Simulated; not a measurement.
# Ca4Si6Ag2, PBEsol: a self-consistent calculation at fixed positions

Program: an electronic-structure code (development build), plane waves with its own PAW datasets. The cell matches entry 1509769 of the Crystallography Open Database, at 0.978 times its volume per atom.

## Input

Lengths are in Å, energies in eV and positions fractional. Keys for the starting density, mixing and convergence are left out.

```yaml
crystal:
  lattice:
    - [0.0, 7.14239092, 4.29109248]
    - [4.12681402, 0.0, 4.29109248]
    - [4.12681402, 7.14239092, 0.0]
  atoms:
    - { symbol: Ca, position: [0.24885, 0.24885, 0.75115] }
    - { symbol: Ca, position: [0.75115, 0.75115, 0.24885] }
    - { symbol: Ca, position: [0.25, 0.25, 0.25] }
    - { symbol: Ca, position: [0.75, 0.75, 0.75] }
    - { symbol: Si, position: [0.83667, 0.16333, 0.32473] }
    - { symbol: Si, position: [0.16333, 0.83667, 0.67527] }
    - { symbol: Si, position: [0.67527, 0.32473, 0.16333] }
    - { symbol: Si, position: [0.32473, 0.67527, 0.83667] }
    - { symbol: Si, position: [0.1618, 0.8382, 0.1618] }
    - { symbol: Si, position: [0.8382, 0.1618, 0.8382] }
    - { symbol: Ag, position: [0.66668, 0.33332, 0.66668] }
    - { symbol: Ag, position: [0.33332, 0.66668, 0.33332] }
kpoints:
  mp_grid: { grid: [4, 4, 4], shift: [0.5, 0.0, 0.5] }
magnetization:
  spin_polarized: false
scf:
  occupations: { method: fermi_dirac }
  lower_state_search: "off"
hamiltonian:
  pseudopotentials: { kind: paw }
  xc: pbesol
basis:
  ecutwfc: 420
```

## Result

- Free energy: -25954.5407 eV per cell, -2162.8784 eV per atom (its zero depends on the PAW datasets)
- Energy extrapolated to zero smearing: -25954.4969 eV per cell
- Valence electrons: 102
- k-points at the start of the run: 15
- Spin: not polarised

Electrons near each atom are the smooth valence density's integral over a sphere (radii in Å: Ca 1.40, Si 1.40, Ag 1.40). The spheres may overlap, only waves up to 11 Å⁻¹ are summed, and the values aren't ionic charges.

| Atom | Electrons |
|---|---|
| Ca 1 | 8.46 |
| Ca 2 | 8.46 |
| Ca 3 | 8.43 |
| Ca 4 | 8.43 |
| Si 5 | 3.52 |
| Si 6 | 3.52 |
| Si 7 | 3.52 |
| Si 8 | 3.52 |
| Si 9 | 3.52 |
| Si 10 | 3.52 |
| Ag 11 | 18.33 |
| Ag 12 | 18.33 |

Long-wave Fourier components of the smooth valence density, as its integral over the cell times exp(-iG·r), in electrons:

| h k l | d, Å | Re | Im |
|---|---|---|---|
| 1 0 1 | 7.142 | -13.6 | 0.00 |
| 0 0 1 | 5.492 | -13.2 | 0.00 |
| 0 1 0 | 5.492 | -13.2 | 0.00 |
| 1 0 0 | 5.492 | -13.2 | 0.00 |
| 1 1 1 | 5.492 | -13.2 | 0.00 |
| 1 1 0 | 4.291 | 15.1 | 0.00 |
| 0 1 1 | 4.127 | 26.1 | 0.00 |
| 1 0 2 | 3.717 | 25.4 | 0.00 |
| 1 -1 1 | 3.717 | 25.4 | 0.00 |
| 2 0 1 | 3.717 | 25.4 | 0.00 |
| 2 1 2 | 3.717 | 25.4 | 0.00 |
| 0 1 -1 | 3.678 | -12.3 | 0.00 |
| 2 1 1 | 3.678 | -12.3 | 0.00 |
| 1 1 2 | 3.573 | 6.42 | 0.00 |

This state isn't known to be the ground state.
